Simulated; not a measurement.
# Ni2LiSn, PBE: a self-consistent calculation at fixed positions

Program: an electronic-structure code (development build), plane waves with its own PAW datasets. The cell matches entry 7222889 of the Crystallography Open Database, at 1.041 times its volume per atom.

## Input

Lengths are in Å, energies in eV and positions fractional. Keys for the starting density, mixing and convergence are left out.

```yaml
crystal:
  lattice:
    - [0.0, 3.021928, 3.021928]
    - [3.021928, 0.0, 3.021928]
    - [3.021928, 3.021928, 0.0]
  atoms:
    - { symbol: Ni, position: [0.25, 0.25, 0.25] }
    - { symbol: Ni, position: [0.75, 0.75, 0.75] }
    - { symbol: Li, position: [0.5, 0.5, 0.5] }
    - { symbol: Sn, position: [0.0, 0.0, 0.0] }
kpoints:
  mp_grid: { grid: [5, 5, 5], shift: [0.0, 0.0, 0.0] }
magnetization:
  spin_polarized: false
scf:
  occupations: { method: fermi_dirac }
  lower_state_search: "off"
hamiltonian:
  pseudopotentials: { kind: paw }
  xc: pbe
basis:
  ecutwfc: 420
```

## Result

- Free energy: -17909.4343 eV per cell, -4477.3586 eV per atom (its zero depends on the PAW datasets)
- Energy extrapolated to zero smearing: -17909.3919 eV per cell
- Valence electrons: 53
- k-points at the start of the run: 10
- Spin: not polarised

Electrons near each atom are the smooth valence density's integral over a sphere (radii in Å: Ni 1.38, Li 1.40, Sn 1.40). The spheres may overlap, only waves up to 11 Å⁻¹ are summed, and the values aren't ionic charges.

| Atom | Electrons |
|---|---|
| Ni 1 | 17.60 |
| Ni 2 | 17.60 |
| Li 3 | 3.16 |
| Sn 4 | 12.57 |

Long-wave Fourier components of the smooth valence density, as its integral over the cell times exp(-iG·r), in electrons:

| h k l | d, Å | Re | Im |
|---|---|---|---|
| 0 0 1 | 3.489 | 7.11 | 0.00 |
| 0 1 0 | 3.489 | 7.11 | 0.00 |
| 1 0 0 | 3.489 | 7.11 | 0.00 |
| 1 1 1 | 3.489 | 7.11 | 0.00 |
| 0 1 1 | 3.022 | -17.2 | 0.00 |
| 1 0 1 | 3.022 | -17.2 | 0.00 |
| 1 1 0 | 3.022 | -17.2 | 0.00 |
| 0 1 -1 | 2.137 | 29.3 | 0.00 |
| 1 0 -1 | 2.137 | 29.3 | 0.00 |
| 1 1 2 | 2.137 | 29.3 | 0.00 |
| 1 2 1 | 2.137 | 29.3 | 0.00 |
| 1 -1 0 | 2.137 | 29.3 | 0.00 |
| 2 1 1 | 2.137 | 29.3 | 0.00 |
| 0 1 2 | 1.822 | 3.14 | 0.00 |

This state isn't known to be the ground state.
